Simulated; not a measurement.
# Mo6S8Y, PBE: a self-consistent calculation at fixed positions

Program: an electronic-structure code (development build), plane waves with its own PAW datasets. The cell is a known structure type with other elements put in, then strained and with its atoms displaced. It was generated, and needn't be a real material.

## Input

Lengths are in Å, energies in eV and positions fractional. Keys for the starting density, mixing and convergence are left out.

```yaml
crystal:
  lattice:
    - [6.480864, 0.011092, -0.0136]
    - [0.096186, 6.572352, -0.015994]
    - [0.196587, 0.066923, 6.556345]
  atoms:
    - { symbol: Mo, position: [0.576346, 0.236873, 0.41675] }
    - { symbol: Mo, position: [0.433293, 0.757495, 0.585035] }
    - { symbol: S, position: [0.751706, 0.376175, 0.134199] }
    - { symbol: S, position: [0.261456, 0.633945, 0.857344] }
    - { symbol: S, position: [0.138428, 0.740531, 0.364587] }
    - { symbol: S, position: [0.856923, 0.259952, 0.62593] }
    - { symbol: S, position: [0.367188, 0.103785, 0.733316] }
    - { symbol: S, position: [0.626616, 0.867395, 0.249453] }
    - { symbol: S, position: [0.24615, 0.241171, 0.238402] }
    - { symbol: S, position: [0.762023, 0.766213, 0.757208] }
    - { symbol: Mo, position: [0.407646, 0.553657, 0.239293] }
    - { symbol: Mo, position: [0.5814, 0.437854, 0.768733] }
    - { symbol: "Y", position: [0.009729, 0.007081, 0.999832] }
    - { symbol: Mo, position: [0.233549, 0.419273, 0.568161] }
    - { symbol: Mo, position: [0.763527, 0.570114, 0.440679] }
kpoints:
  mp_grid: { grid: [3, 3, 3], shift: [0.5, 0.0, 0.0] }
magnetization:
  spin_polarized: false
scf:
  occupations: { method: fermi_dirac, width: 0.041 }
  lower_state_search: "off"
hamiltonian:
  pseudopotentials: { kind: paw }
  xc: pbe
basis:
  ecutwfc: 420
```

## Result

- Free energy: -40813.7493 eV per cell, -2720.9166 eV per atom (its zero depends on the PAW datasets)
- Energy extrapolated to zero smearing: -40813.7290 eV per cell
- Valence electrons: 143
- k-points at the start of the run: 14
- Spin: not polarised

Electrons near each atom are the smooth valence density's integral over a sphere (radii in Å: Mo 1.40, S 1.32, Y 1.40). The spheres may overlap, only waves up to 11 Å⁻¹ are summed, and the values aren't ionic charges.

| Atom | Electrons |
|---|---|
| Mo 1 | 13.14 |
| Mo 2 | 13.23 |
| S 3 | 5.58 |
| S 4 | 5.68 |
| S 5 | 5.61 |
| S 6 | 5.69 |
| S 7 | 5.47 |
| S 8 | 5.44 |
| S 9 | 5.59 |
| S 10 | 5.50 |
| Mo 11 | 13.17 |
| Mo 12 | 13.07 |
| Y 13 | 8.65 |
| Mo 14 | 13.04 |
| Mo 15 | 13.12 |

Long-wave Fourier components of the smooth valence density, as its integral over the cell times exp(-iG·r), in electrons:

| h k l | d, Å | Re | Im |
|---|---|---|---|
| 0 1 0 | 6.572 | -33.3 | -0.80 |
| 0 0 1 | 6.557 | -32.6 | 0.65 |
| 1 0 0 | 6.478 | -31.8 | -0.61 |
| 1 0 1 | 4.673 | 18.5 | -1.36 |
| 0 1 1 | 4.660 | 17.7 | 0.75 |
| 1 1 0 | 4.651 | 20.7 | -1.02 |
| 0 1 -1 | 4.624 | 19.1 | -0.17 |
| 1 -1 0 | 4.577 | 13.7 | 0.21 |
| 1 0 -1 | 4.545 | 15.8 | -0.26 |
| 1 1 1 | 3.840 | 16.3 | -0.28 |
| 1 -1 1 | 3.778 | 9.61 | 0.14 |
| 1 1 -1 | 3.749 | 5.08 | -0.28 |
| 1 -1 -1 | 3.728 | 10.1 | -0.48 |
| 0 2 0 | 3.286 | -0.33 | 0.63 |

This state isn't known to be the ground state.
